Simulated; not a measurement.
# Li4Ca2F16Hf2, a composed functional: a self-consistent calculation at fixed positions

Program: an electronic-structure code (development build), plane waves with its own PAW datasets. The cell is strained, with displaced atoms. It was generated, and needn't be a real material.

## Input

Lengths are in Å, energies in eV and positions fractional. Keys for the starting density, mixing and convergence are left out.

```yaml
crystal:
  lattice:
    - [-2.468935, 2.440495, 5.148381]
    - [5.188287, 0.044999, 0.099662]
    - [2.558934, 7.823246, -5.348156]
  atoms:
    - { symbol: Li, position: [0.256638, 0.510506, 0.244908] }
    - { symbol: Li, position: [0.760974, 0.485577, 0.7541] }
    - { symbol: Ca, position: [0.994801, 0.018765, 0.998861] }
    - { symbol: Ca, position: [0.505179, 0.009111, 0.495951] }
    - { symbol: F, position: [0.20181, 0.693055, 0.380027] }
    - { symbol: F, position: [0.70041, 0.72385, 0.879491] }
    - { symbol: F, position: [0.227085, 0.745706, 0.059304] }
    - { symbol: F, position: [0.733465, 0.759158, 0.550132] }
    - { symbol: F, position: [0.05406, 0.131547, 0.231608] }
    - { symbol: F, position: [0.54174, 0.121526, 0.702449] }
    - { symbol: F, position: [0.007523, 0.432198, 0.854579] }
    - { symbol: F, position: [0.536304, 0.455232, 0.352458] }
    - { symbol: F, position: [0.34164, 0.615046, 0.680709] }
    - { symbol: F, position: [0.810362, 0.609079, 0.175066] }
    - { symbol: F, position: [0.367885, 0.340021, 0.020812] }
    - { symbol: F, position: [0.869538, 0.371858, 0.524886] }
    - { symbol: F, position: [0.13623, 0.038837, 0.504123] }
    - { symbol: F, position: [0.6362, 0.046626, 0.997664] }
    - { symbol: F, position: [0.161578, 0.980993, 0.813536] }
    - { symbol: F, position: [0.671476, 0.990648, 0.307133] }
    - { symbol: Hf, position: [0.374228, 0.749508, 0.870686] }
    - { symbol: Hf, position: [0.859306, 0.745751, 0.372725] }
    - { symbol: Li, position: [0.119683, 0.23764, 0.615028] }
    - { symbol: Li, position: [0.614601, 0.241282, 0.121412] }
kpoints:
  mp_grid: { grid: [3, 4, 2], shift: [0.5, 0.5, 0.0] }
magnetization:
  spin_polarized: false
scf:
  occupations: { method: fermi_dirac }
  lower_state_search: "off"
hamiltonian:
  pseudopotentials: { kind: paw }
  xc:
    exchange: { pbe: { weight: 1.0, kappa: 1.028, mu: 0.2747 } }
    correlation: pbe
basis:
  ecutwfc: 420
```

## Result

- Free energy: -49172.7717 eV per cell, -2048.8655 eV per atom (its zero depends on the PAW datasets)
- Energy extrapolated to zero smearing: -49172.7717 eV per cell
- Valence electrons: 196
- k-points at the start of the run: 12
- Spin: not polarised

Electrons near each atom are the smooth valence density's integral over a sphere (radii in Å: Li 1.40, Ca 1.40, F 0.96, Hf 1.40). The spheres may overlap, only waves up to 11 Å⁻¹ are summed, and the values aren't ionic charges.

| Atom | Electrons |
|---|---|
| Li 1 | 3.59 |
| Li 2 | 3.75 |
| Ca 3 | 8.64 |
| Ca 4 | 8.66 |
| F 5 | 6.75 |
| F 6 | 6.79 |
| F 7 | 6.76 |
| F 8 | 6.79 |
| F 9 | 6.75 |
| F 10 | 6.76 |
| F 11 | 6.78 |
| F 12 | 6.81 |
| F 13 | 6.75 |
| F 14 | 6.75 |
| F 15 | 6.76 |
| F 16 | 6.77 |
| F 17 | 6.77 |
| F 18 | 6.77 |
| F 19 | 6.78 |
| F 20 | 6.82 |
| Hf 21 | 23.99 |
| Hf 22 | 24.25 |
| Li 23 | 3.83 |
| Li 24 | 3.93 |

Long-wave Fourier components of the smooth valence density, as its integral over the cell times exp(-iG·r), in electrons:

| h k l | d, Å | Re | Im |
|---|---|---|---|
| 0 0 1 | 9.361 | -0.98 | -0.28 |
| 1 0 0 | 5.672 | -1.99 | 3.28 |
| 1 0 -1 | 5.242 | -35.8 | -2.38 |
| 0 1 0 | 4.722 | 11.4 | 44.2 |
| 0 0 2 | 4.680 | 12.7 | 45.1 |
| 1 -1 -1 | 4.577 | 7.60 | 45.2 |
| 0 1 1 | 4.568 | 0.63 | 0.47 |
| 1 0 1 | 4.536 | 13.7 | -43.6 |
| 1 -1 0 | 4.438 | 1.14 | 1.94 |
| 1 0 -2 | 3.937 | 2.71 | -0.16 |
| 0 1 -1 | 3.934 | 0.64 | -2.68 |
| 1 -1 -2 | 3.848 | 2.87 | -3.56 |
| 0 1 2 | 3.680 | -29.0 | -2.40 |
| 1 -1 1 | 3.613 | -27.5 | -7.20 |

This state isn't known to be the ground state.
